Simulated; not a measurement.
# CdI2, a composed functional: a self-consistent calculation at fixed positions

Program: an electronic-structure code (development build), plane waves with its own PAW datasets. The cell is a known structure type with other elements put in, at an estimated volume. It was generated, and needn't be a real material.

## Input

Lengths are in Å, energies in eV and positions fractional. Keys for the starting density, mixing and convergence are left out.

```yaml
crystal:
  lattice:
    - [4.474416, 0.0, 0.0]
    - [-2.237208, 3.874958, 0.0]
    - [0.0, -2.583302, 7.12634]
  atoms:
    - { symbol: Cd, position: [0.0, 0.0, 0.0] }
    - { symbol: I, position: [0.25, 0.5, 0.75] }
    - { symbol: I, position: [0.75, 0.5, 0.25] }
kpoints:
  mp_grid: { grid: [5, 5, 3], shift: [0.0, 0.5, 0.0] }
magnetization:
  spin_polarized: false
scf:
  occupations: { method: gaussian, width: 0.03 }
  lower_state_search: "off"
hamiltonian:
  pseudopotentials: { kind: paw }
  xc: { exchange: slater, correlation: pbe }
basis:
  ecutwfc: 420
```

## Result

- Free energy: -22654.3328 eV per cell, -7551.4443 eV per atom (its zero depends on the PAW datasets)
- Energy extrapolated to zero smearing: -22654.3328 eV per cell
- Valence electrons: 54
- k-points at the start of the run: 24
- Spin: not polarised

Electrons near each atom are the smooth valence density's integral over a sphere (radii in Å: Cd 1.40, I 1.40). The spheres may overlap, only waves up to 11 Å⁻¹ are summed, and the values aren't ionic charges.

| Atom | Electrons |
|---|---|
| Cd 1 | 18.44 |
| I 2 | 14.97 |
| I 3 | 14.97 |

Long-wave Fourier components of the smooth valence density, as its integral over the cell times exp(-iG·r), in electrons:

| h k l | d, Å | Re | Im |
|---|---|---|---|
| 0 0 1 | 7.126 | 18.3 | 0.00 |
| 1 0 0 | 3.813 | 15.3 | 0.00 |
| 1 -1 0 | 3.813 | 15.3 | 0.00 |
| 0 1 -1 | 3.813 | 15.3 | 0.00 |
| 1 0 -1 | 3.643 | -8.40 | 0.00 |
| 1 -1 1 | 3.643 | -8.40 | 0.00 |
| 0 1 0 | 3.643 | -8.40 | 0.00 |
| 0 0 2 | 3.563 | -8.17 | 0.00 |
| 0 1 -2 | 3.137 | 34.6 | 0.00 |
| 1 0 1 | 3.137 | 34.6 | 0.00 |
| 1 -1 -1 | 3.137 | 34.6 | 0.00 |
| 1 0 -2 | 2.871 | 12.9 | 0.00 |
| 1 -1 2 | 2.871 | 12.9 | 0.00 |
| 0 1 1 | 2.871 | 12.9 | 0.00 |

This state isn't known to be the ground state.
